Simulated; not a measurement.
# Br4Tl2, a composed functional: a self-consistent calculation at fixed positions

Program: an electronic-structure code (development build), plane waves with its own PAW datasets. The cell is a known structure type with other elements put in, then strained and with its atoms displaced. It was generated, and needn't be a real material.

## Input

Lengths are in Å, energies in eV and positions fractional. Keys for the starting density, mixing and convergence are left out.

```yaml
crystal:
  lattice:
    - [-0.12537, 6.017141, 0.078778]
    - [6.079303, -0.12537, 0.051054]
    - [2.928116, 2.870509, -5.704461]
  atoms:
    - { symbol: Br, position: [0.370436, 0.379105, 0.747332] }
    - { symbol: Br, position: [0.633876, 0.150564, 0.23956] }
    - { symbol: Br, position: [0.87357, 0.872347, 0.768886] }
    - { symbol: Br, position: [0.154267, 0.632741, 0.241875] }
    - { symbol: Tl, position: [0.990127, 0.987309, 0.026411] }
    - { symbol: Tl, position: [0.751444, 0.255325, 0.494609] }
kpoints:
  mp_grid: { grid: [2, 2, 2], shift: [0, 0, 0] }
magnetization:
  spin_polarized: false
scf:
  occupations: { method: methfessel_paxton, width: 0.0276 }
hamiltonian:
  pseudopotentials: { kind: paw }
  xc:
    exchange: pbe
    correlation: pbe
    exx: { coeff: 0.17, omega: 0.126 }
basis:
  ecutwfc: 420
```

## Result

The hybrid ran on the mesh above. Its free energy and density were then corrected to a 4×4×3 mesh, by adding the change that a PBE run showed between the two meshes.

- Free energy: -34031.7761 eV per cell, -5671.9627 eV per atom (its zero depends on the PAW datasets)
- Valence electrons: 54
- k-points at the start of the run: 8
- Spin: not polarised

Electrons near each atom are the smooth valence density's integral over a sphere (radii in Å: Br 1.40, Tl 1.40). The spheres may overlap, only waves up to 11 Å⁻¹ are summed, and the values aren't ionic charges.

| Atom | Electrons |
|---|---|
| Br 1 | 6.11 |
| Br 2 | 6.21 |
| Br 3 | 6.16 |
| Br 4 | 6.12 |
| Tl 5 | 11.37 |
| Tl 6 | 11.45 |

Long-wave Fourier components of the smooth valence density, as its integral over the cell times exp(-iG·r), in electrons:

| h k l | d, Å | Re | Im |
|---|---|---|---|
| 0 0 1 | 5.767 | 1.04 | -2.06 |
| 0 1 0 | 5.415 | 9.24 | -9.72 |
| 1 0 0 | 5.390 | 9.88 | 10.4 |
| 0 1 1 | 5.336 | 10.2 | 10.1 |
| 1 0 1 | 5.274 | 10.4 | -10.1 |
| 1 -1 0 | 4.365 | -0.10 | -0.04 |
| 1 1 1 | 4.186 | -0.23 | -1.27 |
| 1 -1 -1 | 3.492 | 15.9 | -13.4 |
| 1 -1 1 | 3.470 | 15.7 | 13.4 |
| 1 1 0 | 3.439 | 17.2 | 14.9 |
| 1 1 2 | 3.339 | 13.8 | -14.9 |
| 1 0 -1 | 3.279 | 7.34 | -5.78 |
| 0 1 -1 | 3.275 | 8.28 | 9.44 |
| 0 1 2 | 3.223 | 6.97 | -8.42 |

This state isn't known to be the ground state.
